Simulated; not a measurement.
# BaDy2CoO5, PBE: a self-consistent calculation at fixed positions

Program: an electronic-structure code (development build), plane waves with its own PAW datasets. The cell matches entry 2002135 of the Crystallography Open Database, at 1.044 times its volume per atom.

## Input

Lengths are in Å, energies in eV and positions fractional. Keys for the starting density, mixing and convergence are left out.

```yaml
crystal:
  lattice:
    - [0.0, 5.881689, 0.0]
    - [3.8092, 0.0, 0.0]
    - [1.9046, 2.940844, -5.840097]
  atoms:
    - { symbol: Ba, position: [0.0, 0.0, 0.0] }
    - { symbol: Dy, position: [0.7036, 0.2036, 0.5928] }
    - { symbol: Dy, position: [0.2964, 0.7964, 0.4072] }
    - { symbol: Co, position: [0.5, 0.5, 0.0] }
    - { symbol: O, position: [0.5, 0.0, 0.0] }
    - { symbol: O, position: [0.109, 0.351, 0.298] }
    - { symbol: O, position: [0.593, 0.351, 0.298] }
    - { symbol: O, position: [0.891, 0.649, 0.702] }
    - { symbol: O, position: [0.407, 0.649, 0.702] }
kpoints:
  mp_grid: { grid: [4, 5, 3], shift: [0.0, 0.5, 0.0] }
magnetization:
  spin_polarized: false
scf:
  occupations: { method: fermi_dirac }
  lower_state_search: "off"
hamiltonian:
  pseudopotentials: { kind: paw }
  xc: pbe
basis:
  ecutwfc: 420
```

## Result

- Free energy: -35126.0875 eV per cell, -3902.8986 eV per atom (its zero depends on the PAW datasets)
- Energy extrapolated to zero smearing: -35125.2760 eV per cell
- Valence electrons: 97
- k-points at the start of the run: 31
- Spin: not polarised

Electrons near each atom are the smooth valence density's integral over a sphere (radii in Å: Ba 1.40, Dy 1.40, Co 1.39, O 0.95). The spheres may overlap, only waves up to 11 Å⁻¹ are summed, and the values aren't ionic charges.

| Atom | Electrons |
|---|---|
| Ba 1 | 7.35 |
| Dy 2 | 17.96 |
| Dy 3 | 17.96 |
| Co 4 | 16.85 |
| O 5 | 5.71 |
| O 6 | 5.60 |
| O 7 | 5.60 |
| O 8 | 5.60 |
| O 9 | 5.60 |

Long-wave Fourier components of the smooth valence density, as the integral over the cell of the density times exp(-iG·r), in electrons:

| h k l | d, Å | Re | Im |
|---|---|---|---|
| 0 0 1 | 5.840 | -7.18 | 0.00 |
| 1 0 0 | 5.253 | -24.2 | 0.00 |
| 1 0 1 | 5.253 | -24.2 | 0.00 |
| 0 1 0 | 3.622 | -7.72 | 0.00 |
| 0 1 1 | 3.622 | -7.72 | 0.00 |
| 1 0 2 | 3.247 | 7.68 | 0.00 |
| 1 0 -1 | 3.247 | 7.68 | 0.00 |
| 1 -1 0 | 3.197 | -13.6 | 0.00 |
| 1 1 1 | 3.197 | -13.6 | 0.00 |
| 2 0 1 | 2.941 | 27.2 | 0.00 |
| 0 0 2 | 2.920 | 15.1 | 0.00 |
| 1 -1 1 | 2.804 | 30.7 | 0.00 |
| 1 1 0 | 2.804 | 30.7 | 0.00 |
| 1 1 2 | 2.804 | 30.7 | 0.00 |

This state isn't known to be the ground state. Spin polarisation was switched off, and a magnetic state may lie much lower.
